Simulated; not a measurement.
# As2Rb2H4O8, PBE: a self-consistent calculation at fixed positions

Program: an electronic-structure code (development build), plane waves with its own PAW datasets. The cell is a known structure type with other elements put in, then strained and with its atoms displaced. It was generated, and needn't be a real material.

## Input

Lengths are in Å, energies in eV and positions fractional. Keys for the starting density, mixing and convergence are left out.

```yaml
crystal:
  lattice:
    - [6.040787, 0.011618, 4.387718]
    - [-0.012409, 6.150102, 0.032615]
    - [-1.615166, 0.027118, 4.476152]
  atoms:
    - { symbol: As, position: [0.243495, 0.748535, 0.291126] }
    - { symbol: As, position: [0.758984, 0.252413, 0.703536] }
    - { symbol: Rb, position: [0.257577, 0.247427, 0.79356] }
    - { symbol: Rb, position: [0.735847, 0.741849, 0.210683] }
    - { symbol: H, position: [0.413932, 0.753032, 0.791181] }
    - { symbol: H, position: [0.581615, 0.248, 0.211829] }
    - { symbol: O, position: [0.39889, 0.747752, 0.993136] }
    - { symbol: O, position: [0.60218, 0.251644, 0.993633] }
    - { symbol: O, position: [0.341516, 0.75234, 0.519894] }
    - { symbol: O, position: [0.664509, 0.247672, 0.47593] }
    - { symbol: H, position: [0.00212, 0.499701, 0.492988] }
    - { symbol: H, position: [0.999823, 0.997738, 0.495211] }
    - { symbol: O, position: [0.132446, 0.548806, 0.285196] }
    - { symbol: O, position: [0.871309, 0.049443, 0.708397] }
    - { symbol: O, position: [0.868364, 0.450089, 0.715658] }
    - { symbol: O, position: [0.129196, 0.951304, 0.285344] }
kpoints:
  mp_grid: { grid: [3, 3, 4], shift: [0.5, 0.0, 0.5] }
magnetization:
  spin_polarized: false
scf:
  occupations: { method: fermi_dirac }
hamiltonian:
  pseudopotentials: { kind: paw }
  xc: pbe
basis:
  ecutwfc: 420
```

## Result

- Free energy: -20841.5895 eV per cell, -1302.5993 eV per atom (its zero depends on the PAW datasets)
- Energy extrapolated to zero smearing: -20841.5895 eV per cell
- Valence electrons: 100
- k-points at the start of the run: 18
- Spin: not polarised

Electrons near each atom are the smooth valence density's integral over a sphere (radii in Å: As 1.40, Rb 1.40, H 0.66, O 0.95). The spheres may overlap, only waves up to 11 Å⁻¹ are summed, and the values aren't ionic charges.

| Atom | Electrons |
|---|---|
| As 1 | 20.24 |
| As 2 | 20.61 |
| Rb 3 | 7.47 |
| Rb 4 | 7.46 |
| H 5 | 1.14 |
| H 6 | 0.95 |
| O 7 | 6.21 |
| O 8 | 6.18 |
| O 9 | 6.15 |
| O 10 | 6.21 |
| H 11 | 0.76 |
| H 12 | 0.79 |
| O 13 | 6.17 |
| O 14 | 6.13 |
| O 15 | 6.18 |
| O 16 | 6.12 |

Long-wave Fourier components of the smooth valence density, as its integral over the cell times exp(-iG·r), in electrons:

| h k l | d, Å | Re | Im |
|---|---|---|---|
| 1 0 0 | 7.171 | 0.87 | 0.08 |
| 0 1 0 | 6.150 | -0.48 | -0.07 |
| 1 -1 0 | 4.669 | -32.8 | 0.22 |
| 1 1 0 | 4.668 | 33.2 | -1.14 |
| 0 0 1 | 4.571 | -9.21 | 0.09 |
| 1 0 1 | 4.457 | -33.0 | -0.65 |
| 0 1 1 | 3.688 | 34.2 | 0.50 |
| 0 1 -1 | 3.649 | -34.9 | 0.04 |
| 1 1 1 | 3.627 | -5.63 | -0.01 |
| 1 -1 1 | 3.591 | 6.10 | -0.55 |
| 2 0 0 | 3.586 | -32.8 | 0.09 |
| 1 0 -1 | 3.445 | 15.6 | -0.69 |
| 2 0 1 | 3.302 | -14.4 | -0.18 |
| 2 -1 0 | 3.098 | 10.1 | -0.33 |

This state isn't known to be the ground state.
